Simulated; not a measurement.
# La2Fe2Ge6, r2SCAN +U: a self-consistent calculation at fixed positions

Program: an electronic-structure code (development build), plane waves with its own PAW datasets. The cell matches entry 2204979 of the Crystallography Open Database, at 1.024 times its volume per atom.

## Input

Lengths are in Å, energies in eV and positions fractional. Keys for the starting density, mixing and convergence are left out.

```yaml
crystal:
  lattice:
    - [0.0, 8.802094, 0.0]
    - [4.401047, 0.0, 0.0]
    - [2.200523, 2.200523, -5.026326]
  atoms:
    - { symbol: La, position: [0.0, 0.0, 0.0], spin: 0.0 }
    - { symbol: La, position: [0.5, 0.0, 0.0], spin: 0.0 }
    - { symbol: Fe, position: [0.3318, 0.6636, 0.6728], spin: 4.0 }
    - { symbol: Fe, position: [0.8318, 0.6636, 0.6728], spin: 4.0 }
    - { symbol: Ge, position: [0.216535, 0.43307, 0.13386], spin: 0.0 }
    - { symbol: Ge, position: [0.716535, 0.43307, 0.13386], spin: 0.0 }
    - { symbol: Ge, position: [0.37843, 0.25686, 0.48628], spin: 0.0 }
    - { symbol: Ge, position: [0.87843, 0.25686, 0.48628], spin: 0.0 }
    - { symbol: Ge, position: [0.12843, 0.75686, 0.48628], spin: 0.0 }
    - { symbol: Ge, position: [0.62843, 0.75686, 0.48628], spin: 0.0 }
kpoints:
  mp_grid: { grid: [3, 5, 4], shift: [0.5, 0.5, 0.0] }
magnetization:
  spin_polarized: true
  magnetic_field: -61.26
scf:
  occupations: { method: cold, width: 0.2002 }
hamiltonian:
  pseudopotentials: { kind: paw }
  xc: r2scan
  hubbard:
    projectors: all-electron-ortho-atomic
    sites: [{ species: Fe, l: d, u: 2.81, j: 0.93 }]
basis:
  ecutwfc: 500
```

## Result

- Free energy: -47320.4265 eV per cell, -4732.0426 eV per atom (its zero depends on the PAW datasets)
- Energy extrapolated to zero smearing: -47320.4327 eV per cell
- Valence electrons: 138
- k-points at the start of the run: 31
- Spin: collinear
- Total spin moment of the cell: about -3.9 μB

Electrons near each atom are the smooth valence density's integral over a sphere (radii in Å: La 1.40, Fe 1.40, Ge 1.40). The spheres may overlap, only waves up to 11 Å⁻¹ are summed, and the values aren't ionic charges. The spin moments are the program's own, from other spheres that don't overlap.

| Atom | Electrons | Spin moment, μB |
|---|---|---|
| La 1 | 8.21 | 0.11 |
| La 2 | 8.21 | 0.11 |
| Fe 3 | 15.89 | -2.41 |
| Fe 4 | 15.89 | -2.41 |
| Ge 5 | 13.05 | 0.07 |
| Ge 6 | 13.05 | 0.07 |
| Ge 7 | 13.09 | 0.04 |
| Ge 8 | 13.09 | 0.04 |
| Ge 9 | 13.10 | 0.04 |
| Ge 10 | 13.10 | 0.04 |

Long-wave Fourier components of the smooth valence density, as its integral over the cell times exp(-iG·r), in electrons:

| h k l | d, Å | Re | Im |
|---|---|---|---|
| 0 0 1 | 5.026 | -30.2 | 2.67 |
| 2 0 0 | 4.032 | -22.1 | 13.5 |
| 0 1 0 | 4.032 | -22.1 | 13.5 |
| 0 1 1 | 4.032 | -22.1 | -13.5 |
| 2 0 1 | 4.032 | -22.1 | -13.5 |
| 2 1 1 | 3.112 | 11.9 | 0.00 |
| 2 -1 0 | 3.112 | 11.9 | 0.00 |
| 2 0 -1 | 2.666 | 22.0 | -16.0 |
| 0 1 2 | 2.666 | 22.0 | 16.0 |
| 0 1 -1 | 2.666 | 22.0 | -16.0 |
| 2 0 2 | 2.666 | 22.0 | 16.0 |
| 2 1 0 | 2.646 | 44.0 | -8.41 |
| 2 -1 -1 | 2.646 | 44.0 | -8.41 |
| 2 1 2 | 2.646 | 44.0 | 8.41 |

This state isn't known to be the ground state.
